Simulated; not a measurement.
# Ti5Se8Tl, PBE: a self-consistent calculation at fixed positions

Program: an electronic-structure code (development build), plane waves with its own PAW datasets. The cell is strained, with displaced atoms. It was generated, and needn't be a real material.

## Input

Lengths are in Å, energies in eV and positions fractional. Keys for the starting density, mixing and convergence are left out.

```yaml
crystal:
  lattice:
    - [0.030459, 3.623988, 0.024401]
    - [9.355707, -1.732209, -0.076694]
    - [2.28009, -0.041239, -8.830169]
  atoms:
    - { symbol: Ti, position: [0.145221, 0.316148, 0.489396] }
    - { symbol: Ti, position: [0.84663, 0.687387, 0.479134] }
    - { symbol: Ti, position: [0.670272, 0.591986, 0.847726] }
    - { symbol: Ti, position: [0.19064, 0.427533, 0.139474] }
    - { symbol: Se, position: [0.679996, 0.304743, 0.974184] }
    - { symbol: Se, position: [0.333933, 0.706261, 0.964766] }
    - { symbol: Se, position: [0.997617, 0.858507, 0.688361] }
    - { symbol: Se, position: [0.093432, 0.124052, 0.350555] }
    - { symbol: Ti, position: [0.478593, 0.987096, 0.496036] }
    - { symbol: Se, position: [0.349371, 0.536542, 0.606946] }
    - { symbol: Se, position: [0.708902, 0.496071, 0.330562] }
    - { symbol: Se, position: [0.668812, 0.153477, 0.723507] }
    - { symbol: Se, position: [0.362266, 0.817786, 0.313635] }
    - { symbol: Tl, position: [0.951052, 0.039836, 0.952346] }
kpoints:
  mp_grid: { grid: [5, 2, 2], shift: [0.0, 0.0, 0.5] }
magnetization:
  spin_polarized: false
scf:
  occupations: { method: fermi_dirac }
  lower_state_search: "off"
hamiltonian:
  pseudopotentials: { kind: paw }
  xc: pbe
basis:
  ecutwfc: 420
```

## Result

- Free energy: -67705.2809 eV per cell, -4836.0915 eV per atom (its zero depends on the PAW datasets)
- Energy extrapolated to zero smearing: -67705.0831 eV per cell
- Valence electrons: 201
- k-points at the start of the run: 10
- Spin: not polarised

Electrons near each atom are the smooth valence density's integral over a sphere (radii in Å: Ti 1.40, Se 1.40, Tl 1.40). The spheres may overlap, only waves up to 11 Å⁻¹ are summed, and the values aren't ionic charges.

| Atom | Electrons |
|---|---|
| Ti 1 | 10.85 |
| Ti 2 | 11.31 |
| Ti 3 | 11.02 |
| Ti 4 | 10.66 |
| Se 5 | 14.99 |
| Se 6 | 15.18 |
| Se 7 | 15.14 |
| Se 8 | 15.29 |
| Ti 9 | 11.11 |
| Se 10 | 15.37 |
| Se 11 | 15.19 |
| Se 12 | 15.13 |
| Se 13 | 15.15 |
| Tl 14 | 11.33 |

Long-wave Fourier components of the smooth valence density, as the integral over the cell of the density times exp(-iG·r), in electrons:

| h k l | d, Å | Re | Im |
|---|---|---|---|
| 0 1 0 | 9.056 | -9.37 | 5.13 |
| 0 0 1 | 8.814 | -20.9 | 6.31 |
| 0 1 1 | 7.326 | -11.9 | 1.94 |
| 0 1 -1 | 5.634 | -2.40 | -15.0 |
| 0 2 0 | 4.528 | 1.69 | -10.4 |
| 0 2 1 | 4.528 | 2.33 | -4.74 |
| 0 1 2 | 4.436 | -12.4 | 3.63 |
| 0 0 2 | 4.407 | 15.6 | 25.6 |
| 0 2 -1 | 3.663 | -28.7 | 5.78 |
| 0 2 2 | 3.663 | 10.7 | -10.5 |
| 0 1 -2 | 3.614 | -6.57 | -10.8 |
| 1 0 0 | 3.567 | -4.64 | -1.65 |
| 1 -1 0 | 3.539 | 1.51 | 5.47 |
| 1 -1 -1 | 3.359 | -15.7 | 4.19 |

This state isn't known to be the ground state.
